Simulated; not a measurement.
# In8Te16Ag8, a composed functional: a self-consistent calculation at fixed positions

Program: an electronic-structure code (development build), plane waves with its own PAW datasets. The cell is a slab in vacuum. It was generated, and needn't be a real material.

## Input

Lengths are in Å, energies in eV and positions fractional. Keys for the starting density, mixing and convergence are left out.

```yaml
crystal:
  lattice:
    - [6.228611, 0.0, 0.0]
    - [3.100147, -6.866752, 0.0]
    - [0.0, 0.0, 33.155022]
  atoms:
    - { symbol: In, position: [0.344209, 0.297472, 0.117273] }
    - { symbol: In, position: [0.118376, 0.737835, 0.287368] }
    - { symbol: In, position: [0.887756, 0.143825, 0.451293] }
    - { symbol: In, position: [0.673138, 0.584551, 0.623871] }
    - { symbol: In, position: [0.038525, 0.886955, 0.15741] }
    - { symbol: In, position: [0.823254, 0.322699, 0.324571] }
    - { symbol: In, position: [0.606872, 0.74448, 0.497462] }
    - { symbol: In, position: [0.375682, 0.18104, 0.666398] }
    - { symbol: Te, position: [0.247793, 0.993079, 0.096] }
    - { symbol: Te, position: [0.00704, 0.429696, 0.265796] }
    - { symbol: Te, position: [0.770629, 0.861476, 0.435658] }
    - { symbol: Te, position: [0.572336, 0.278338, 0.607017] }
    - { symbol: Te, position: [0.529523, 0.372444, 0.054582] }
    - { symbol: Te, position: [0.326952, 0.822134, 0.223401] }
    - { symbol: Te, position: [0.102093, 0.249778, 0.388928] }
    - { symbol: Te, position: [0.885481, 0.655355, 0.56333] }
    - { symbol: Te, position: [0.86129, 0.775064, 0.010073] }
    - { symbol: Te, position: [0.621616, 0.208239, 0.180569] }
    - { symbol: Te, position: [0.401873, 0.629292, 0.349909] }
    - { symbol: Te, position: [0.191401, 0.041122, 0.517759] }
    - { symbol: Te, position: [0.977448, 0.584766, 0.14164] }
    - { symbol: Te, position: [0.747422, 0.018488, 0.309578] }
    - { symbol: Te, position: [0.523135, 0.447991, 0.473176] }
    - { symbol: Te, position: [0.294204, 0.880512, 0.644173] }
    - { symbol: Ag, position: [0.983064, 0.066799, 0.037404] }
    - { symbol: Ag, position: [0.728876, 0.508057, 0.20515] }
    - { symbol: Ag, position: [0.496282, 0.920344, 0.374815] }
    - { symbol: Ag, position: [0.305246, 0.353866, 0.536484] }
    - { symbol: Ag, position: [0.656589, 0.67608, 0.07619] }
    - { symbol: Ag, position: [0.433443, 0.110294, 0.245038] }
    - { symbol: Ag, position: [0.216852, 0.543973, 0.418508] }
    - { symbol: Ag, position: [0.968694, 0.966722, 0.580533] }
kpoints:
  mp_grid: { grid: [3, 3, 1], shift: [0.0, 0.5, 0.0] }
magnetization:
  spin_polarized: false
scf:
  occupations: { method: fermi_dirac }
  lower_state_search: "off"
hamiltonian:
  pseudopotentials: { kind: paw }
  xc:
    exchange: { pbe: { weight: 1.0, kappa: 0.521, mu: 0.2422 } }
    correlation: pbe
basis:
  ecutwfc: 420
```

## Result

- Free energy: -217467.5388 eV per cell, -6795.8606 eV per atom (its zero depends on the PAW datasets)
- Energy extrapolated to zero smearing: -217467.3623 eV per cell
- Valence electrons: 512
- k-points at the start of the run: 5
- Spin: not polarised

Electrons near each atom are the smooth valence density's integral over a sphere (radii in Å: In 1.40, Te 1.40, Ag 1.40). The spheres may overlap, only waves up to 11 Å⁻¹ are summed, and the values aren't ionic charges.

| Atom | Electrons |
|---|---|
| In 1 | 11.79 |
| In 2 | 11.71 |
| In 3 | 11.67 |
| In 4 | 11.61 |
| In 5 | 11.64 |
| In 6 | 11.71 |
| In 7 | 11.68 |
| In 8 | 11.53 |
| Te 9 | 14.29 |
| Te 10 | 14.30 |
| Te 11 | 14.34 |
| Te 12 | 14.26 |
| Te 13 | 14.13 |
| Te 14 | 14.25 |
| Te 15 | 14.24 |
| Te 16 | 14.27 |
| Te 17 | 13.96 |
| Te 18 | 14.24 |
| Te 19 | 14.26 |
| Te 20 | 14.20 |
| Te 21 | 14.33 |
| Te 22 | 14.32 |
| Te 23 | 14.36 |
| Te 24 | 14.24 |
| Ag 25 | 18.09 |
| Ag 26 | 18.18 |
| Ag 27 | 18.19 |
| Ag 28 | 18.06 |
| Ag 29 | 18.04 |
| Ag 30 | 18.14 |
| Ag 31 | 18.17 |
| Ag 32 | 18.13 |

Long-wave Fourier components of the smooth valence density, as its integral over the cell times exp(-iG·r), in electrons:

| h k l | d, Å | Re | Im |
|---|---|---|---|
| 0 0 1 | 33.155 | -105 | -177 |
| 0 0 2 | 16.578 | 51.5 | -92.2 |
| 0 0 3 | 11.052 | 5.70 | -2.45 |
| 0 0 4 | 8.289 | -23.2 | -39.2 |
| 0 1 0 | 6.867 | 15.1 | 5.93 |
| 0 1 1 | 6.724 | 5.34 | 15.7 |
| 0 1 -1 | 6.724 | -2.04 | -0.97 |
| 0 0 5 | 6.631 | 28.4 | -45.4 |
| 0 1 2 | 6.344 | -3.10 | 5.89 |
| 0 1 -2 | 6.344 | 7.53 | 17.0 |
| 0 1 3 | 5.833 | 34.0 | 10.9 |
| 0 1 -3 | 5.833 | 20.9 | 5.20 |
| 1 0 0 | 5.677 | -14.9 | 2.80 |
| 1 1 0 | 5.668 | 1.20 | -0.71 |

This state isn't known to be the ground state.
